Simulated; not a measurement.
# U2O4, PBE +U: a self-consistent calculation at fixed positions

Program: an electronic-structure code (development build), plane waves with its own PAW datasets. The cell is a known structure type with other elements put in, at an estimated volume. It was generated, and needn't be a real material.

## Input

Lengths are in Å, energies in eV and positions fractional. Keys for the starting density, mixing and convergence are left out.

```yaml
crystal:
  lattice:
    - [2.7567924, 2.7567924, 0.0]
    - [-2.7567924, 2.7567924, 0.0]
    - [0.0, 0.0, 5.5135848]
  symmetry: { detect: false, time_reversal: true }
  atoms:
    - { symbol: U, position: [0.0, 0.0, 0.0], spin: 2.0 }
    - { symbol: U, position: [0.5, 0.5, 0.5], spin: 2.0 }
    - { symbol: O, position: [0.5, 0.0, 0.25] }
    - { symbol: O, position: [0.0, 0.5, 0.75] }
    - { symbol: O, position: [0.5, 0.0, 0.75] }
    - { symbol: O, position: [0.0, 0.5, 0.25] }
kpoints:
  mp_grid: { grid: [5, 5, 3], shift: [0.0, 0.0, 0.0] }
magnetization:
  spin_polarized: true
scf:
  occupations: { method: fermi_dirac }
hamiltonian:
  pseudopotentials: { kind: paw }
  xc: pbe
  hubbard:
    projectors: all-electron-ortho-atomic
    sites: [{ species: U, l: f, u_eff: 6.3 }]
basis:
  ecutwfc: 420
```

## Result

- Free energy: -30455.8128 eV per cell, -5075.9688 eV per atom (its zero depends on the PAW datasets)
- Energy extrapolated to zero smearing: -30455.8128 eV per cell
- Valence electrons: 52
- k-points at the start of the run: 38
- Spin: collinear
- Total spin moment of the cell: about 4.0 μB

Electrons near each atom are the smooth valence density's integral over a sphere (radii in Å: U 1.40, O 0.95). The spheres may overlap, only waves up to 11 Å⁻¹ are summed, and the values aren't ionic charges. The spin moments are the program's own, from other spheres that don't overlap.

| Atom | Electrons | Spin moment, μB |
|---|---|---|
| U 1 | 10.80 | 1.75 |
| U 2 | 10.80 | 1.75 |
| O 3 | 5.75 | -0.01 |
| O 4 | 5.75 | -0.01 |
| O 5 | 5.75 | -0.01 |
| O 6 | 5.75 | -0.01 |

Long-wave Fourier components of the smooth valence density, as the integral over the cell of the density times exp(-iG·r), in electrons:

| h k l | d, Å | Re | Im |
|---|---|---|---|
| 0 1 1 | 3.183 | 12.0 | 0.00 |
| 0 1 -1 | 3.183 | 12.0 | 0.00 |
| 1 0 1 | 3.183 | 12.0 | 0.00 |
| 1 0 -1 | 3.183 | 12.0 | 0.00 |
| 0 0 2 | 2.757 | -7.87 | 0.00 |
| 1 1 0 | 2.757 | -7.87 | 0.00 |
| 1 -1 0 | 2.757 | -7.87 | 0.00 |
| 1 1 1 | 2.466 | -0.04 | 0.00 |
| 1 -1 -1 | 2.466 | 0.04 | 0.00 |
| 1 0 2 | 2.251 | -0.04 | 0.00 |
| 1 0 -2 | 2.251 | 0.04 | 0.00 |
| 0 2 0 | 1.949 | 15.4 | 0.00 |
| 2 0 0 | 1.949 | 15.4 | 0.00 |
| 1 1 2 | 1.949 | 15.5 | 0.00 |

This state isn't known to be the ground state. An open f shell has many self-consistent states, and a run often ends in a higher one.
